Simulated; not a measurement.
# RuSr2H6, r2SCAN: a self-consistent calculation at fixed positions

Program: an electronic-structure code (development build), plane waves with its own PAW datasets. The cell matches entry 1541263 of the Crystallography Open Database, at 0.976 times its volume per atom.

## Input

Lengths are in Å, energies in eV and positions fractional. Keys for the starting density, mixing and convergence are left out.

```yaml
crystal:
  lattice:
    - [0.0, 3.769469, 3.769469]
    - [3.769469, 0.0, 3.769469]
    - [3.769469, 3.769469, 0.0]
  atoms:
    - { symbol: Ru, position: [0.0, 0.0, 0.0] }
    - { symbol: Sr, position: [0.25, 0.25, 0.25] }
    - { symbol: Sr, position: [0.75, 0.75, 0.75] }
    - { symbol: H, position: [0.777, 0.223, 0.223] }
    - { symbol: H, position: [0.223, 0.777, 0.223] }
    - { symbol: H, position: [0.223, 0.777, 0.777] }
    - { symbol: H, position: [0.777, 0.223, 0.777] }
    - { symbol: H, position: [0.223, 0.223, 0.777] }
    - { symbol: H, position: [0.777, 0.777, 0.223] }
kpoints:
  mp_grid: { grid: [4, 4, 4], shift: [0.0, 0.0, 0.0] }
magnetization:
  spin_polarized: false
scf:
  occupations: { method: fermi_dirac }
  lower_state_search: "off"
hamiltonian:
  pseudopotentials: { kind: paw }
  xc: r2scan
basis:
  ecutwfc: 500
```

## Result

- Free energy: -13102.8781 eV per cell, -1455.8753 eV per atom (its zero depends on the PAW datasets)
- Energy extrapolated to zero smearing: -13102.8781 eV per cell
- Valence electrons: 42
- k-points at the start of the run: 8
- Spin: not polarised

Electrons near each atom are the smooth valence density's integral over a sphere (radii in Å: Ru 1.40, Sr 1.40, H 0.66). The spheres may overlap, only waves up to 11 Å⁻¹ are summed, and the values aren't ionic charges.

| Atom | Electrons |
|---|---|
| Ru 1 | 15.82 |
| Sr 2 | 8.04 |
| Sr 3 | 8.04 |
| H 4 | 0.72 |
| H 5 | 0.72 |
| H 6 | 0.72 |
| H 7 | 0.72 |
| H 8 | 0.72 |
| H 9 | 0.72 |

Long-wave Fourier components of the smooth valence density, as its integral over the cell times exp(-iG·r), in electrons:

| h k l | d, Å | Re | Im |
|---|---|---|---|
| 0 0 1 | 4.353 | 13.5 | 0.00 |
| 0 1 0 | 4.353 | 13.5 | 0.00 |
| 1 0 0 | 4.353 | 13.5 | 0.00 |
| 1 1 1 | 4.353 | 13.5 | 0.00 |
| 0 1 1 | 3.769 | 1.64 | 0.00 |
| 1 0 1 | 3.769 | 1.64 | 0.00 |
| 1 1 0 | 3.769 | 1.64 | 0.00 |
| 0 1 -1 | 2.665 | 15.3 | 0.00 |
| 1 0 -1 | 2.665 | 15.3 | 0.00 |
| 1 1 2 | 2.665 | 15.3 | 0.00 |
| 1 2 1 | 2.665 | 15.3 | 0.00 |
| 1 -1 0 | 2.665 | 15.3 | 0.00 |
| 2 1 1 | 2.665 | 15.3 | 0.00 |
| 0 1 2 | 2.273 | 6.68 | 0.00 |

This state isn't known to be the ground state.
